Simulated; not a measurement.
# Se2H4, PBE: a self-consistent calculation at fixed positions

Program: an electronic-structure code (development build), plane waves with its own PAW datasets. The cell is a slab in vacuum. It was generated, and needn't be a real material.

## Input

Lengths are in Å, energies in eV and positions fractional. Keys for the starting density, mixing and convergence are left out.

```yaml
crystal:
  lattice:
    - [4.258829, 0.0, 0.0]
    - [-0.107367, -5.912825, 0.0]
    - [0.0, 0.0, 16.78890672]
  atoms:
    - { symbol: Se, position: [0.697668, 0.237435, 0.42812909] }
    - { symbol: Se, position: [0.26774, 0.780869, 0.54896647] }
    - { symbol: H, position: [0.170241, 0.456584, 0.44591032] }
    - { symbol: H, position: [0.705, 0.942034, 0.54233671] }
    - { symbol: H, position: [0.24327, 0.018084, 0.43318994] }
    - { symbol: H, position: [0.699509, 0.472693, 0.57187091] }
kpoints:
  mp_grid: { grid: [4, 3, 1], shift: [0.0, 0.0, 0.0] }
magnetization:
  spin_polarized: false
scf:
  occupations: { method: fermi_dirac }
hamiltonian:
  pseudopotentials: { kind: paw }
  xc: pbe
basis:
  ecutwfc: 420
efield:
  axis: 3
  dipole_correction: true
```

## Result

- Free energy: -10993.4833 eV per cell, -1832.2472 eV per atom (its zero depends on the PAW datasets)
- Energy extrapolated to zero smearing: -10993.4339 eV per cell
- Valence electrons: 36
- k-points at the start of the run: 7
- Spin: not polarised

Electrons near each atom are the smooth valence density's integral over a sphere (radii in Å: Se 1.40, H 0.66). The spheres may overlap, only waves up to 11 Å⁻¹ are summed, and the values aren't ionic charges.

| Atom | Electrons |
|---|---|
| Se 1 | 14.51 |
| Se 2 | 14.53 |
| H 3 | 0.41 |
| H 4 | 0.44 |
| H 5 | 0.42 |
| H 6 | 0.40 |

Long-wave Fourier components of the smooth valence density, as the integral over the cell of the density times exp(-iG·r), in electrons:

| h k l | d, Å | Re | Im |
|---|---|---|---|
| 0 0 1 | 16.789 | -32.8 | -2.15 |
| 0 0 2 | 8.395 | 24.3 | 3.22 |
| 0 1 0 | 5.913 | 3.82 | -0.40 |
| 0 0 3 | 5.596 | -13.0 | -2.63 |
| 0 1 1 | 5.577 | -13.9 | -0.24 |
| 0 1 -1 | 5.577 | 6.82 | -0.51 |
| 0 1 2 | 4.834 | 21.2 | 2.03 |
| 0 1 -2 | 4.834 | -15.5 | 2.74 |
| 1 0 0 | 4.258 | -5.69 | -0.59 |
| 0 0 4 | 4.197 | 1.63 | 0.50 |
| 1 0 1 | 4.127 | 13.3 | 2.25 |
| 1 0 -1 | 4.127 | -2.97 | 0.12 |
| 0 1 3 | 4.064 | -24.3 | -4.09 |
| 0 1 -3 | 4.064 | 20.6 | -5.46 |

This state isn't known to be the ground state.
